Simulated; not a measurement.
# Sr10Ru4, r2SCAN: a self-consistent calculation at fixed positions

Program: an electronic-structure code (development build), plane waves with its own PAW datasets. The cell is a known structure type with other elements put in, at an estimated volume. It was generated, and needn't be a real material.

## Input

Lengths are in Å, energies in eV and positions fractional. Keys for the starting density, mixing and convergence are left out.

```yaml
crystal:
  lattice:
    - [0.0, 6.5028255, 0.0]
    - [8.09402727, -3.25141324, 0.0]
    - [0.94700884, 0.0, -7.4441167]
  atoms:
    - { symbol: Sr, position: [0.2094, 0.1864, 0.584] }
    - { symbol: Sr, position: [0.023, 0.8136, 0.916] }
    - { symbol: Sr, position: [0.7906, 0.8136, 0.416] }
    - { symbol: Sr, position: [0.977, 0.1864, 0.084] }
    - { symbol: Ru, position: [0.3989, 0.22, 0.9239] }
    - { symbol: Ru, position: [0.1789, 0.78, 0.5761] }
    - { symbol: Ru, position: [0.6011, 0.78, 0.0761] }
    - { symbol: Ru, position: [0.8211, 0.22, 0.4239] }
    - { symbol: Sr, position: [0.5838, 0.0, 0.75] }
    - { symbol: Sr, position: [0.4162, 0.0, 0.25] }
    - { symbol: Sr, position: [0.7943, 0.4354, 0.6857] }
    - { symbol: Sr, position: [0.3589, 0.5646, 0.8143] }
    - { symbol: Sr, position: [0.2057, 0.5646, 0.3143] }
    - { symbol: Sr, position: [0.6411, 0.4354, 0.1857] }
kpoints:
  mp_grid: { grid: [3, 3, 3], shift: [0.0, 0.0, 0.0] }
magnetization:
  spin_polarized: false
scf:
  occupations: { method: fermi_dirac }
  lower_state_search: "off"
hamiltonian:
  pseudopotentials: { kind: paw }
  xc: r2scan
basis:
  ecutwfc: 500
```

## Result

- Free energy: -59107.5778 eV per cell, -4221.9698 eV per atom (its zero depends on the PAW datasets)
- Energy extrapolated to zero smearing: -59107.4156 eV per cell
- Valence electrons: 164
- k-points at the start of the run: 10
- Spin: not polarised

Electrons near each atom are the smooth valence density's integral over a sphere (radii in Å: Sr 1.40, Ru 1.40). The spheres may overlap, only waves up to 11 Å⁻¹ are summed, and the values aren't ionic charges.

| Atom | Electrons |
|---|---|
| Sr 1 | 8.19 |
| Sr 2 | 8.19 |
| Sr 3 | 8.19 |
| Sr 4 | 8.19 |
| Ru 5 | 15.22 |
| Ru 6 | 15.22 |
| Ru 7 | 15.22 |
| Ru 8 | 15.22 |
| Sr 9 | 8.23 |
| Sr 10 | 8.23 |
| Sr 11 | 8.19 |
| Sr 12 | 8.19 |
| Sr 13 | 8.19 |
| Sr 14 | 8.19 |

Long-wave Fourier components of the smooth valence density, as its integral over the cell times exp(-iG·r), in electrons:

| h k l | d, Å | Re | Im |
|---|---|---|---|
| 0 1 0 | 8.029 | 10.3 | 0.00 |
| 1 0 0 | 6.027 | -10.4 | 0.00 |
| 1 -1 0 | 6.027 | -10.4 | 0.00 |
| 1 0 1 | 4.797 | -8.54 | 0.00 |
| 1 -1 -1 | 4.797 | 8.54 | 0.00 |
| 1 0 -1 | 4.580 | -41.2 | 0.00 |
| 1 -1 1 | 4.580 | 41.2 | 0.00 |
| 1 1 0 | 4.133 | 4.18 | 0.00 |
| 1 -2 0 | 4.133 | 4.18 | 0.00 |
| 0 2 0 | 4.015 | -33.2 | 0.00 |
| 1 1 1 | 3.773 | -30.4 | 0.00 |
| 1 -2 -1 | 3.773 | 30.4 | 0.00 |
| 0 0 2 | 3.722 | 10.6 | 0.00 |
| 0 1 2 | 3.552 | 23.9 | 0.00 |

This state isn't known to be the ground state.
